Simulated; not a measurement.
# Mn2Au4, a composed functional: a self-consistent calculation at fixed positions

Program: an electronic-structure code (development build), plane waves with its own PAW datasets. The cell is a known structure type with other elements put in, at an estimated volume. It was generated, and needn't be a real material.

## Input

Lengths are in Å, energies in eV and positions fractional. Keys for the starting density, mixing and convergence are left out.

```yaml
crystal:
  lattice:
    - [5.368504, 0.0, 0.0]
    - [0.0, 5.368504, 0.0]
    - [0.0, 0.0, 3.501729]
  atoms:
    - { symbol: Mn, position: [0.0, 0.0, 0.0] }
    - { symbol: Mn, position: [0.5, 0.5, 0.5] }
    - { symbol: Au, position: [0.303, 0.303, 0.0] }
    - { symbol: Au, position: [0.197, 0.803, 0.5] }
    - { symbol: Au, position: [0.697, 0.697, 0.0] }
    - { symbol: Au, position: [0.803, 0.197, 0.5] }
kpoints:
  mp_grid: { grid: [2, 2, 3], shift: [0, 0, 0] }
magnetization:
  spin_polarized: false
scf:
  occupations: { method: methfessel_paxton, width: 0.0105 }
hamiltonian:
  pseudopotentials: { kind: paw }
  xc: { exchange: pbe, correlation: pbe, exx: { coeff: 0.17 } }
basis:
  ecutwfc: 420
```

## Result

The hybrid ran on the mesh above. Its free energy and density were then corrected to a 4×4×5 mesh, by adding the change that a PBE run showed between the two meshes.

- Free energy: -60382.8041 eV per cell, -10063.8007 eV per atom (its zero depends on the PAW datasets)
- Valence electrons: 106
- k-points at the start of the run: 6
- Spin: not polarised

Electrons near each atom are the smooth valence density's integral over a sphere (radii in Å: Mn 1.40, Au 1.40). The spheres may overlap, only waves up to 11 Å⁻¹ are summed, and the values aren't ionic charges.

| Atom | Electrons |
|---|---|
| Mn 1 | 15.77 |
| Mn 2 | 15.77 |
| Au 3 | 18.15 |
| Au 4 | 18.15 |
| Au 5 | 18.15 |
| Au 6 | 18.15 |

Long-wave Fourier components of the smooth valence density, as its integral over the cell times exp(-iG·r), in electrons:

| h k l | d, Å | Re | Im |
|---|---|---|---|
| 1 1 0 | 3.796 | 29.4 | 0.00 |
| 1 -1 0 | 3.796 | 29.4 | 0.00 |
| 0 1 1 | 2.933 | 5.47 | 0.00 |
| 0 1 -1 | 2.933 | 5.47 | 0.00 |
| 1 0 1 | 2.933 | 5.47 | 0.00 |
| 1 0 -1 | 2.933 | 5.47 | 0.00 |
| 0 2 0 | 2.684 | -13.5 | 0.00 |
| 2 0 0 | 2.684 | -13.5 | 0.00 |
| 1 1 1 | 2.574 | -35.8 | 0.00 |
| 1 1 -1 | 2.574 | -35.8 | 0.00 |
| 1 -1 1 | 2.574 | 35.8 | 0.00 |
| 1 -1 -1 | 2.574 | 35.8 | 0.00 |
| 1 2 0 | 2.401 | 21.5 | 0.00 |
| 1 -2 0 | 2.401 | -21.5 | 0.00 |

This state isn't known to be the ground state.
